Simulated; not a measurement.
# BaBi, PBE: a self-consistent calculation at fixed positions

Program: an electronic-structure code (development build), plane waves with its own PAW datasets. The cell is a known structure type with other elements put in, then strained and with its atoms displaced. It was generated, and needn't be a real material.

## Input

Lengths are in Å, energies in eV and positions fractional. Keys for the starting density, mixing and convergence are left out.

```yaml
crystal:
  lattice:
    - [0.029939, 3.253263, 3.424571]
    - [3.18582, 0.063887, 3.390623]
    - [3.204197, 3.237692, 0.045509]
  atoms:
    - { symbol: Ba, position: [0.998922, 0.053977, 0.008628] }
    - { symbol: Bi, position: [0.455763, 0.561877, 0.53864] }
kpoints:
  mp_grid: { grid: [5, 5, 5], shift: [0.5, 0.0, 0.0] }
magnetization:
  spin_polarized: false
scf:
  occupations: { method: fermi_dirac }
  lower_state_search: "off"
hamiltonian:
  pseudopotentials: { kind: paw }
  xc: pbe
basis:
  ecutwfc: 420
```

## Result

- Free energy: -18346.5432 eV per cell, -9173.2716 eV per atom (its zero depends on the PAW datasets)
- Energy extrapolated to zero smearing: -18346.5077 eV per cell
- Valence electrons: 25
- k-points at the start of the run: 63
- Spin: not polarised

Electrons near each atom are the smooth valence density's integral over a sphere (radii in Å: Ba 1.40, Bi 1.40). The spheres may overlap, only waves up to 11 Å⁻¹ are summed, and the values aren't ionic charges.

| Atom | Electrons |
|---|---|
| Ba 1 | 7.51 |
| Bi 2 | 13.05 |

Long-wave Fourier components of the smooth valence density, as its integral over the cell times exp(-iG·r), in electrons:

| h k l | d, Å | Re | Im |
|---|---|---|---|
| 1 1 1 | 3.813 | -4.71 | 1.57 |
| 1 0 0 | 3.765 | -4.57 | -2.65 |
| 0 0 1 | 3.745 | -4.64 | 2.08 |
| 0 1 0 | 3.715 | -4.46 | 2.09 |
| 1 1 0 | 3.384 | 12.8 | -2.35 |
| 1 0 1 | 3.213 | 12.3 | 0.12 |
| 0 1 1 | 3.180 | 10.3 | -6.44 |
| 2 1 1 | 2.358 | 7.48 | -1.14 |
| 1 2 1 | 2.321 | 5.48 | -4.98 |
| 1 0 -1 | 2.313 | 6.61 | 2.88 |
| 0 1 -1 | 2.302 | 7.17 | -1.30 |
| 1 1 2 | 2.277 | 6.00 | -3.76 |
| 1 -1 0 | 2.243 | 5.66 | 3.82 |
| 2 2 1 | 2.037 | -3.16 | 1.27 |

This state isn't known to be the ground state.
